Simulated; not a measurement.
# N2Nb2Cr2, a composed functional: a self-consistent calculation at fixed positions

Program: an electronic-structure code (development build), plane waves with its own PAW datasets. The cell is strained, with displaced atoms. It was generated, and needn't be a real material.

## Input

Lengths are in Å, energies in eV and positions fractional. Keys for the starting density, mixing and convergence are left out.

```yaml
crystal:
  lattice:
    - [2.996837, 4.4e-05, -5.4e-05]
    - [4.4e-05, 2.996888, 1.2e-05]
    - [-0.000131, 2.9e-05, 7.293361]
  atoms:
    - { symbol: "N", position: [0.01064, 0.49914, 0.344913] }
    - { symbol: "N", position: [0.52652, 0.961181, 0.657785] }
    - { symbol: Nb, position: [0.935714, 0.506021, 0.676569] }
    - { symbol: Nb, position: [0.549638, 0.042363, 0.323451] }
    - { symbol: Cr, position: [0.962004, 0.473117, 0.101971] }
    - { symbol: Cr, position: [0.498167, 0.995157, 0.931813] }
kpoints:
  mp_grid: { grid: [4, 4, 2], shift: [0, 0, 0] }
magnetization:
  spin_polarized: false
scf:
  occupations: { method: fermi_dirac }
hamiltonian:
  pseudopotentials: { kind: paw }
  xc: { preset: r2scan0, exx: 0.345 }
basis:
  ecutwfc: 500
```

## Result

The hybrid ran on the mesh above. Its free energy and density were then corrected to a 6×6×3 mesh, by adding the change that an r2SCAN run showed between the two meshes.

- Free energy: -16654.0450 eV per cell, -2775.6742 eV per atom (its zero depends on the PAW datasets)
- Valence electrons: 64
- k-points at the start of the run: 20
- Spin: not polarised

Electrons near each atom are the smooth valence density's integral over a sphere (radii in Å: N 1.02, Nb 1.40, Cr 1.40). The spheres may overlap, only waves up to 11 Å⁻¹ are summed, and the values aren't ionic charges.

| Atom | Electrons |
|---|---|
| N 1 | 5.38 |
| N 2 | 5.33 |
| Nb 3 | 11.97 |
| Nb 4 | 12.00 |
| Cr 5 | 14.57 |
| Cr 6 | 14.00 |

Long-wave Fourier components of the smooth valence density, as the integral over the cell of the density times exp(-iG·r), in electrons:

| h k l | d, Å | Re | Im |
|---|---|---|---|
| 0 0 1 | 7.293 | 6.93 | -2.34 |
| 0 0 2 | 3.647 | -2.91 | -2.08 |
| 0 1 0 | 2.997 | -0.19 | -2.04 |
| 1 0 0 | 2.997 | -0.47 | 7.31 |
| 0 1 1 | 2.772 | -2.16 | 2.50 |
| 1 0 -1 | 2.772 | -1.32 | 3.31 |
| 0 1 -1 | 2.772 | 4.61 | -4.08 |
| 1 0 1 | 2.772 | -0.92 | -4.22 |
| 0 0 3 | 2.431 | 15.0 | 0.01 |
| 1 0 -2 | 2.315 | -5.43 | 13.2 |
| 0 1 2 | 2.315 | 3.27 | 15.7 |
| 0 1 -2 | 2.315 | 2.51 | -15.2 |
| 1 0 2 | 2.315 | 0.02 | -16.7 |
| 1 1 0 | 2.119 | -25.1 | -2.31 |

This state isn't known to be the ground state. Spin polarisation was switched off, and a magnetic state may lie much lower.
